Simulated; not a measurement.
# SnMg2, PBE: a self-consistent calculation at fixed positions

Program: an electronic-structure code (development build), plane waves with its own PAW datasets. The cell is strained, with displaced atoms. It was generated, and needn't be a real material.

## Input

Lengths are in Å, energies in eV and positions fractional. Keys for the starting density, mixing and convergence are left out.

```yaml
crystal:
  lattice:
    - [0.002499, 3.315282, 3.314609]
    - [3.353807, 0.003968, 3.31314]
    - [3.349632, 3.309639, 0.008143]
  atoms:
    - { symbol: Sn, position: [0.999129, 0.971992, 0.041198] }
    - { symbol: Mg, position: [0.270106, 0.204332, 0.305442] }
    - { symbol: Mg, position: [0.792753, 0.743405, 0.756393] }
kpoints:
  mp_grid: { grid: [5, 5, 5], shift: [0.5, 0.0, 0.5] }
magnetization:
  spin_polarized: false
scf:
  occupations: { method: fermi_dirac }
  lower_state_search: "off"
hamiltonian:
  pseudopotentials: { kind: paw }
  xc: pbe
basis:
  ecutwfc: 420
```

## Result

- Free energy: -9872.2439 eV per cell, -3290.7480 eV per atom (its zero depends on the PAW datasets)
- Energy extrapolated to zero smearing: -9872.2399 eV per cell
- Valence electrons: 34
- k-points at the start of the run: 63
- Spin: not polarised

Electrons near each atom are the smooth valence density's integral over a sphere (radii in Å: Sn 1.40, Mg 1.40). The spheres may overlap, only waves up to 11 Å⁻¹ are summed, and the values aren't ionic charges.

| Atom | Electrons |
|---|---|
| Sn 1 | 12.50 |
| Mg 2 | 8.93 |
| Mg 3 | 8.94 |

Long-wave Fourier components of the smooth valence density, as its integral over the cell times exp(-iG·r), in electrons:

| h k l | d, Å | Re | Im |
|---|---|---|---|
| 1 1 1 | 3.843 | 9.27 | -0.61 |
| 1 0 0 | 3.839 | 11.0 | -0.15 |
| 0 1 0 | 3.837 | 11.6 | 2.04 |
| 0 0 1 | 3.831 | 7.19 | -2.07 |
| 0 1 1 | 3.350 | -5.82 | -0.30 |
| 1 0 1 | 3.311 | -4.95 | 3.38 |
| 1 1 0 | 3.310 | -5.68 | 2.10 |
| 1 2 1 | 2.357 | 18.7 | -0.17 |
| 1 -1 0 | 2.356 | 18.0 | -5.54 |
| 1 1 2 | 2.354 | 17.3 | -7.20 |
| 1 0 -1 | 2.352 | 18.3 | 1.59 |
| 2 1 1 | 2.344 | 17.6 | -5.61 |
| 0 1 -1 | 2.337 | 17.0 | 6.87 |
| 1 2 2 | 2.017 | 5.17 | -0.87 |

This state isn't known to be the ground state.
